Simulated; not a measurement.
# Cu2O4H4, r2SCAN: a self-consistent calculation at fixed positions

Program: an electronic-structure code (development build), plane waves with its own PAW datasets. The cell matches entry 9007849 of the Crystallography Open Database, at 1.020 times its volume per atom.

## Input

Lengths are in Å, energies in eV and positions fractional. Keys for the starting density, mixing and convergence are left out.

```yaml
crystal:
  lattice:
    - [2.966423, 0.0, 0.0]
    - [1.483211, -5.331227, 0.0]
    - [0.0, 0.0, -5.290864]
  atoms:
    - { symbol: Cu, position: [0.182, 0.636, 0.75] }
    - { symbol: Cu, position: [0.818, 0.364, 0.25] }
    - { symbol: O, position: [0.5583, 0.8834, 0.7466] }
    - { symbol: O, position: [0.4417, 0.1166, 0.2466] }
    - { symbol: O, position: [0.7994, 0.4012, 0.8033] }
    - { symbol: O, position: [0.2006, 0.5988, 0.3033] }
    - { symbol: H, position: [0.5058, 0.9884, 0.5882] }
    - { symbol: H, position: [0.4942, 0.0116, 0.0882] }
    - { symbol: H, position: [0.9001, 0.1998, 0.8086] }
    - { symbol: H, position: [0.0999, 0.8002, 0.3086] }
kpoints:
  mp_grid: { grid: [6, 4, 4], shift: [0.5, 0.0, 0.0] }
magnetization:
  spin_polarized: true
  magnetic_field: 70.64
scf:
  occupations: { method: fermi_dirac }
hamiltonian:
  pseudopotentials: { kind: paw }
  xc: r2scan
basis:
  ecutwfc: 500
```

## Result

- Free energy: -15598.3640 eV per cell, -1559.8364 eV per atom (its zero depends on the PAW datasets)
- Energy extrapolated to zero smearing: -15598.3626 eV per cell
- Valence electrons: 66
- k-points at the start of the run: 36
- Spin: collinear
- Total spin moment of the cell: about 2.0 μB

Electrons near each atom are the smooth valence density's integral over a sphere (radii in Å: Cu 1.40, O 0.95, H 0.66). The spheres may overlap, only waves up to 11 Å⁻¹ are summed, and the values aren't ionic charges. The spin moments are the program's own, from other spheres that don't overlap.

| Atom | Electrons | Spin moment, μB |
|---|---|---|
| Cu 1 | 18.85 | 0.71 |
| Cu 2 | 18.85 | 0.71 |
| O 3 | 5.84 | 0.07 |
| O 4 | 5.84 | 0.07 |
| O 5 | 5.79 | 0.07 |
| O 6 | 5.79 | 0.07 |
| H 7 | 0.95 | 0.00 |
| H 8 | 0.95 | 0.00 |
| H 9 | 0.80 | 0.01 |
| H 10 | 0.80 | 0.01 |

Long-wave Fourier components of the smooth valence density, as its integral over the cell times exp(-iG·r), in electrons:

| h k l | d, Å | Re | Im |
|---|---|---|---|
| 0 1 0 | 5.331 | -21.3 | 0.00 |
| 0 1 1 | 3.755 | -23.8 | -2.61 |
| 0 1 -1 | 3.755 | 23.8 | -2.61 |
| 1 0 0 | 2.858 | 6.02 | 0.00 |
| 1 1 0 | 2.858 | 6.02 | 0.00 |
| 0 2 0 | 2.666 | -0.04 | 0.00 |
| 0 0 2 | 2.645 | -42.0 | 4.49 |
| 1 0 1 | 2.514 | 13.8 | 2.50 |
| 1 0 -1 | 2.514 | -13.8 | 2.50 |
| 1 1 1 | 2.514 | -13.8 | -2.50 |
| 1 1 -1 | 2.514 | 13.8 | -2.50 |
| 0 2 1 | 2.381 | 11.6 | 1.90 |
| 0 2 -1 | 2.381 | -11.6 | 1.90 |
| 0 1 2 | 2.370 | 16.0 | -4.46 |

This state isn't known to be the ground state.
